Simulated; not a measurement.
# IrMn3N, r2SCAN50: a self-consistent calculation at fixed positions

Program: an electronic-structure code (development build), plane waves with its own PAW datasets. The cell matches entry 1009040 of the Crystallography Open Database, at 1.015 times its volume per atom.

## Input

Lengths are in Å, energies in eV and positions fractional. Keys for the starting density, mixing and convergence are left out.

```yaml
crystal:
  lattice:
    - [3.931965, 0.0, 0.0]
    - [0.0, 3.931965, 0.0]
    - [0.0, 0.0, 3.931965]
  atoms:
    - { symbol: Ir, position: [0.0, 0.0, 0.0], spin: 1.0 }
    - { symbol: Mn, position: [0.0, 0.5, 0.5], spin: 4.5 }
    - { symbol: Mn, position: [0.5, 0.0, 0.5], spin: 4.5 }
    - { symbol: Mn, position: [0.5, 0.5, 0.0], spin: -4.5 }
    - { symbol: "N", position: [0.5, 0.5, 0.5] }
kpoints:
  mp_grid: { grid: [5, 5, 5], shift: [0, 0, 0] }
magnetization:
  spin_polarized: true
scf:
  occupations: { method: fermi_dirac }
hamiltonian:
  pseudopotentials: { kind: paw }
  xc: r2scan50
basis:
  ecutwfc: 500
```

## Result

- Free energy: -24031.8815 eV per cell, -4806.3763 eV per atom (its zero depends on the PAW datasets)
- Energy extrapolated to zero smearing: -24031.8785 eV per cell
- Valence electrons: 67
- k-points at the start of the run: 18
- Spin: collinear
- Total spin moment of the cell: about 4.7 μB

Electrons near each atom are the smooth valence density's integral over a sphere (radii in Å: Ir 1.40, Mn 1.40, N 1.02). The spheres may overlap, only waves up to 11 Å⁻¹ are summed, and the values aren't ionic charges. The spin moments are the program's own, from other spheres that don't overlap.

| Atom | Electrons | Spin moment, μB |
|---|---|---|
| Ir 1 | 16.15 | 0.54 |
| Mn 2 | 14.79 | 3.77 |
| Mn 3 | 14.79 | 3.77 |
| Mn 4 | 14.79 | -3.76 |
| N 5 | 5.30 | -0.08 |

Long-wave Fourier components of the smooth valence density, as its integral over the cell times exp(-iG·r), in electrons:

| h k l | d, Å | Re | Im |
|---|---|---|---|
| 0 0 1 | 3.932 | -3.40 | 0.00 |
| 0 1 0 | 3.932 | -3.42 | 0.00 |
| 1 0 0 | 3.932 | -3.42 | 0.00 |
| 0 1 1 | 2.780 | 2.65 | 0.00 |
| 0 1 -1 | 2.780 | 2.65 | 0.00 |
| 1 0 1 | 2.780 | 2.65 | 0.00 |
| 1 0 -1 | 2.780 | 2.65 | 0.00 |
| 1 1 0 | 2.780 | 2.60 | 0.00 |
| 1 -1 0 | 2.780 | 2.60 | 0.00 |
| 1 1 1 | 2.270 | 29.8 | 0.00 |
| 1 1 -1 | 2.270 | 29.8 | 0.00 |
| 1 -1 1 | 2.270 | 29.8 | 0.00 |
| 1 -1 -1 | 2.270 | 29.8 | 0.00 |
| 0 0 2 | 1.966 | 29.9 | 0.00 |

This state isn't known to be the ground state.
